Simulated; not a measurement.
# O2Eu2Cl2, PBE: a self-consistent calculation at fixed positions

Program: an electronic-structure code (development build), plane waves with its own PAW datasets. The cell is disordered. It was generated, and needn't be a real material.

## Input

Lengths are in Å, energies in eV and positions fractional. Keys for the starting density, mixing and convergence are left out.

```yaml
crystal:
  lattice:
    - [4.46575, 0.378596, -0.530212]
    - [0.889093, 5.018893, -0.672039]
    - [-1.027407, -0.304387, 5.58769]
  atoms:
    - { symbol: O, position: [0.220263, 0.917813, 0.128313] }
    - { symbol: O, position: [0.414026, 0.730579, 0.397726] }
    - { symbol: Eu, position: [0.85417, 0.027453, 0.479452] }
    - { symbol: Eu, position: [0.706943, 0.654235, 0.873359] }
    - { symbol: Cl, position: [0.158938, 0.446385, 0.439881] }
    - { symbol: Cl, position: [0.372626, 0.40926, 0.107182] }
kpoints:
  mp_grid: { grid: [4, 4, 4], shift: [0.5, 0.5, 0.5] }
magnetization:
  spin_polarized: false
scf:
  occupations: { method: fermi_dirac }
  lower_state_search: "off"
hamiltonian:
  pseudopotentials: { kind: paw }
  xc: pbe
basis:
  ecutwfc: 420
```

## Result

- Free energy: -20812.8391 eV per cell, -3468.8065 eV per atom (its zero depends on the PAW datasets)
- Energy extrapolated to zero smearing: -20811.9899 eV per cell
- Valence electrons: 60
- k-points at the start of the run: 32
- Spin: not polarised

Electrons near each atom are the smooth valence density's integral over a sphere (radii in Å: O 0.95, Eu 1.40, Cl 1.28). The spheres may overlap, only waves up to 11 Å⁻¹ are summed, and the values aren't ionic charges.

| Atom | Electrons |
|---|---|
| O 1 | 5.39 |
| O 2 | 5.50 |
| Eu 3 | 14.66 |
| Eu 4 | 14.66 |
| Cl 5 | 6.33 |
| Cl 6 | 6.33 |

Long-wave Fourier components of the smooth valence density, as the integral over the cell of the density times exp(-iG·r), in electrons:

| h k l | d, Å | Re | Im |
|---|---|---|---|
| 0 0 1 | 5.374 | -5.37 | -4.90 |
| 0 1 0 | 4.902 | -0.08 | 11.9 |
| 1 0 0 | 4.202 | -0.06 | 5.86 |
| 0 1 -1 | 3.911 | -6.93 | 10.9 |
| 1 0 -1 | 3.820 | 5.36 | -1.55 |
| 1 1 0 | 3.606 | 4.53 | -1.72 |
| 1 1 -1 | 3.583 | -14.8 | -2.40 |
| 0 1 1 | 3.388 | -14.3 | 0.37 |
| 1 0 1 | 2.962 | -20.2 | -1.78 |
| 1 -1 0 | 2.891 | 12.6 | 8.99 |
| 0 0 2 | 2.687 | 12.4 | 9.87 |
| 1 -1 -1 | 2.650 | 1.27 | -23.0 |
| 1 1 1 | 2.625 | -3.99 | -16.8 |
| 1 1 -2 | 2.598 | -1.19 | 12.8 |

This state isn't known to be the ground state. Spin polarisation was switched off, and a magnetic state may lie much lower.
